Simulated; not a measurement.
# Cd2Pd2S4Cs2, PBE: a self-consistent calculation at fixed positions

Program: an electronic-structure code (development build), plane waves with its own PAW datasets. The cell is a known structure type with other elements put in, then strained and with its atoms displaced. It was generated, and needn't be a real material.

## Input

Lengths are in Å, energies in eV and positions fractional. Keys for the starting density, mixing and convergence are left out.

```yaml
crystal:
  lattice:
    - [6.500181, 0.012474, -0.026458]
    - [3.236775, -6.954629, -0.005587]
    - [0.024262, 0.006565, -6.008825]
  atoms:
    - { symbol: Cd, position: [0.77094, 0.985382, 0.513423] }
    - { symbol: Cd, position: [0.249236, 0.012678, 0.535674] }
    - { symbol: Pd, position: [0.550985, 0.978884, 0.020677] }
    - { symbol: Pd, position: [0.006177, 0.957453, 0.959113] }
    - { symbol: S, position: [0.624397, 0.746883, 0.729861] }
    - { symbol: S, position: [0.883505, 0.224891, 0.67912] }
    - { symbol: S, position: [0.429162, 0.229115, 0.24895] }
    - { symbol: S, position: [0.11068, 0.761335, 0.298219] }
    - { symbol: Cs, position: [0.224222, 0.478185, 0.775576] }
    - { symbol: Cs, position: [0.748063, 0.507208, 0.244578] }
kpoints:
  mp_grid: { grid: [3, 3, 3], shift: [0.0, 0.0, 0.0] }
magnetization:
  spin_polarized: false
scf:
  occupations: { method: fermi_dirac }
  lower_state_search: "off"
hamiltonian:
  pseudopotentials: { kind: paw }
  xc: pbe
basis:
  ecutwfc: 420
```

## Result

- Free energy: -45409.6373 eV per cell, -4540.9637 eV per atom (its zero depends on the PAW datasets)
- Energy extrapolated to zero smearing: -45409.5356 eV per cell
- Valence electrons: 118
- k-points at the start of the run: 14
- Spin: not polarised

Electrons near each atom are the smooth valence density's integral over a sphere (radii in Å: Cd 1.40, Pd 1.40, S 1.32, Cs 1.40). The spheres may overlap, only waves up to 11 Å⁻¹ are summed, and the values aren't ionic charges.

| Atom | Electrons |
|---|---|
| Cd 1 | 18.77 |
| Cd 2 | 18.68 |
| Pd 3 | 17.28 |
| Pd 4 | 17.09 |
| S 5 | 5.26 |
| S 6 | 5.37 |
| S 7 | 5.34 |
| S 8 | 5.26 |
| Cs 9 | 6.70 |
| Cs 10 | 6.70 |

Long-wave Fourier components of the smooth valence density, as its integral over the cell times exp(-iG·r), in electrons:

| h k l | d, Å | Re | Im |
|---|---|---|---|
| 0 1 0 | 6.961 | 56.4 | 6.23 |
| 0 0 1 | 6.009 | -6.67 | 7.03 |
| 1 0 0 | 5.898 | 3.69 | 5.85 |
| 1 1 0 | 5.881 | -1.71 | 7.39 |
| 0 1 -1 | 4.553 | -5.30 | -1.24 |
| 0 1 1 | 4.544 | -5.75 | 11.9 |
| 1 0 1 | 4.227 | -0.28 | 9.33 |
| 1 1 1 | 4.216 | 1.44 | 10.0 |
| 1 0 -1 | 4.192 | -6.80 | -4.63 |
| 1 1 -1 | 4.189 | -5.43 | 3.14 |
| 1 -1 0 | 3.784 | 5.23 | 0.72 |
| 1 2 0 | 3.770 | -1.38 | 7.20 |
| 0 2 0 | 3.480 | 47.0 | 9.44 |
| 2 1 0 | 3.250 | 13.0 | 0.21 |

This state isn't known to be the ground state.
